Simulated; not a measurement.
# Ga2H2Sr, Hartree-Fock: a self-consistent calculation at fixed positions

Program: an electronic-structure code (development build), plane waves with its own PAW datasets. The cell is strained, with displaced atoms. It was generated, and needn't be a real material.

## Input

Lengths are in Å, energies in eV and positions fractional. Keys for the starting density, mixing and convergence are left out.

```yaml
crystal:
  lattice:
    - [2.212336, 3.836759, -0.003243]
    - [-2.242734, 3.85431, -0.00907]
    - [0.006232, -0.007604, 4.779927]
  atoms:
    - { symbol: Ga, position: [0.345743, 0.345745, 0.470287] }
    - { symbol: Ga, position: [0.667788, 0.6518, 0.553814] }
    - { symbol: H, position: [0.346235, 0.315377, 0.116263] }
    - { symbol: H, position: [0.666149, 0.647044, 0.887863] }
    - { symbol: Sr, position: [0.004158, 0.995597, 0.025465] }
kpoints:
  mp_grid: { grid: [3, 3, 3], shift: [0, 0, 0] }
magnetization:
  spin_polarized: false
scf:
  occupations: { method: fermi_dirac }
hamiltonian:
  pseudopotentials: { kind: paw }
  xc: hf
basis:
  ecutwfc: 420
```

## Result

The hybrid ran on the mesh above. Its free energy and density were then corrected to a 5×5×4 mesh, by adding the change that a PBE run showed between the two meshes.

- Free energy: -11024.7090 eV per cell, -2204.9418 eV per atom (its zero depends on the PAW datasets)
- Valence electrons: 38
- k-points at the start of the run: 14
- Spin: not polarised

Electrons near each atom are the smooth valence density's integral over a sphere (radii in Å: Ga 1.40, H 0.66, Sr 1.40). The spheres may overlap, only waves up to 11 Å⁻¹ are summed, and the values aren't ionic charges.

| Atom | Electrons |
|---|---|
| Ga 1 | 12.20 |
| Ga 2 | 12.28 |
| H 3 | 0.71 |
| H 4 | 0.73 |
| Sr 5 | 7.91 |

Long-wave Fourier components of the smooth valence density, as its integral over the cell times exp(-iG·r), in electrons:

| h k l | d, Å | Re | Im |
|---|---|---|---|
| 0 0 1 | 4.780 | -13.3 | 0.50 |
| 0 1 0 | 3.868 | -6.74 | -0.04 |
| 1 1 0 | 3.845 | -3.05 | 0.22 |
| 1 0 0 | 3.842 | -5.97 | 0.35 |
| 0 1 -1 | 3.013 | 18.7 | 2.03 |
| 0 1 1 | 3.001 | 9.28 | -1.18 |
| 1 1 -1 | 3.001 | 5.65 | 0.73 |
| 1 0 1 | 2.995 | 8.31 | -1.41 |
| 1 0 -1 | 2.994 | 18.1 | 1.04 |
| 1 1 1 | 2.991 | 16.1 | -1.95 |
| 0 0 2 | 2.390 | 17.2 | -3.15 |
| 1 2 0 | 2.230 | 18.7 | -0.07 |
| 1 -1 0 | 2.228 | 19.0 | -1.09 |
| 2 1 0 | 2.214 | 18.7 | -1.15 |

This state isn't known to be the ground state.
